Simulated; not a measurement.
# La4Mg8, PBE: a self-consistent calculation at fixed positions

Program: an electronic-structure code (development build), plane waves with its own PAW datasets. The cell is strained, with displaced atoms. It was generated, and needn't be a real material.

## Input

Lengths are in Å, energies in eV and positions fractional. Keys for the starting density, mixing and convergence are left out.

```yaml
crystal:
  lattice:
    - [-4.368461, 0.018679, 4.348555]
    - [4.320696, 0.029256, 4.30079]
    - [0.010577, 8.64362, 0.047935]
  atoms:
    - { symbol: La, position: [0.990691, 0.000741, 0.997393] }
    - { symbol: La, position: [0.493551, 0.500339, 0.518762] }
    - { symbol: La, position: [0.979437, 0.498857, 0.252682] }
    - { symbol: La, position: [0.505161, 0.002264, 0.749839] }
    - { symbol: Mg, position: [0.021192, 0.219326, 0.634982] }
    - { symbol: Mg, position: [0.488758, 0.754224, 0.120401] }
    - { symbol: Mg, position: [0.25591, 0.513156, 0.887442] }
    - { symbol: Mg, position: [0.747893, 0.994438, 0.374982] }
    - { symbol: Mg, position: [0.229362, 0.990826, 0.384554] }
    - { symbol: Mg, position: [0.749635, 0.468863, 0.884707] }
    - { symbol: Mg, position: [0.970106, 0.751659, 0.625713] }
    - { symbol: Mg, position: [0.486835, 0.259657, 0.133354] }
kpoints:
  mp_grid: { grid: [3, 3, 2], shift: [0.0, 0.5, 0.5] }
magnetization:
  spin_polarized: false
scf:
  occupations: { method: fermi_dirac }
  lower_state_search: "off"
hamiltonian:
  pseudopotentials: { kind: paw }
  xc: pbe
basis:
  ecutwfc: 420
```

## Result

- Free energy: -40392.0402 eV per cell, -3366.0034 eV per atom (its zero depends on the PAW datasets)
- Energy extrapolated to zero smearing: -40391.8445 eV per cell
- Valence electrons: 124
- k-points at the start of the run: 9
- Spin: not polarised

Electrons near each atom are the smooth valence density's integral over a sphere (radii in Å: La 1.40, Mg 1.40). The spheres may overlap, only waves up to 11 Å⁻¹ are summed, and the values aren't ionic charges.

| Atom | Electrons |
|---|---|
| La 1 | 8.22 |
| La 2 | 8.21 |
| La 3 | 8.20 |
| La 4 | 8.23 |
| Mg 5 | 8.98 |
| Mg 6 | 8.95 |
| Mg 7 | 8.96 |
| Mg 8 | 8.96 |
| Mg 9 | 8.96 |
| Mg 10 | 8.98 |
| Mg 11 | 8.97 |
| Mg 12 | 8.95 |

Long-wave Fourier components of the smooth valence density, as its integral over the cell times exp(-iG·r), in electrons:

| h k l | d, Å | Re | Im |
|---|---|---|---|
| 0 0 1 | 8.643 | 0.70 | 1.04 |
| 1 0 0 | 6.164 | 0.44 | 0.70 |
| 0 1 0 | 6.096 | 1.70 | -0.20 |
| 1 0 1 | 5.033 | -10.2 | 8.01 |
| 0 1 1 | 5.004 | -10.9 | -8.77 |
| 1 0 -1 | 5.004 | -9.90 | -8.79 |
| 0 1 -1 | 4.959 | -13.0 | 6.18 |
| 1 -1 0 | 4.344 | 3.49 | -0.04 |
| 1 1 0 | 4.324 | 3.01 | 0.15 |
| 0 0 2 | 4.322 | 1.59 | -1.19 |
| 1 -1 -1 | 3.886 | -3.43 | -0.05 |
| 1 1 1 | 3.885 | 2.27 | 0.68 |
| 1 -1 1 | 3.878 | -5.42 | 3.32 |
| 1 1 -1 | 3.850 | 1.77 | -1.12 |

This state isn't known to be the ground state.
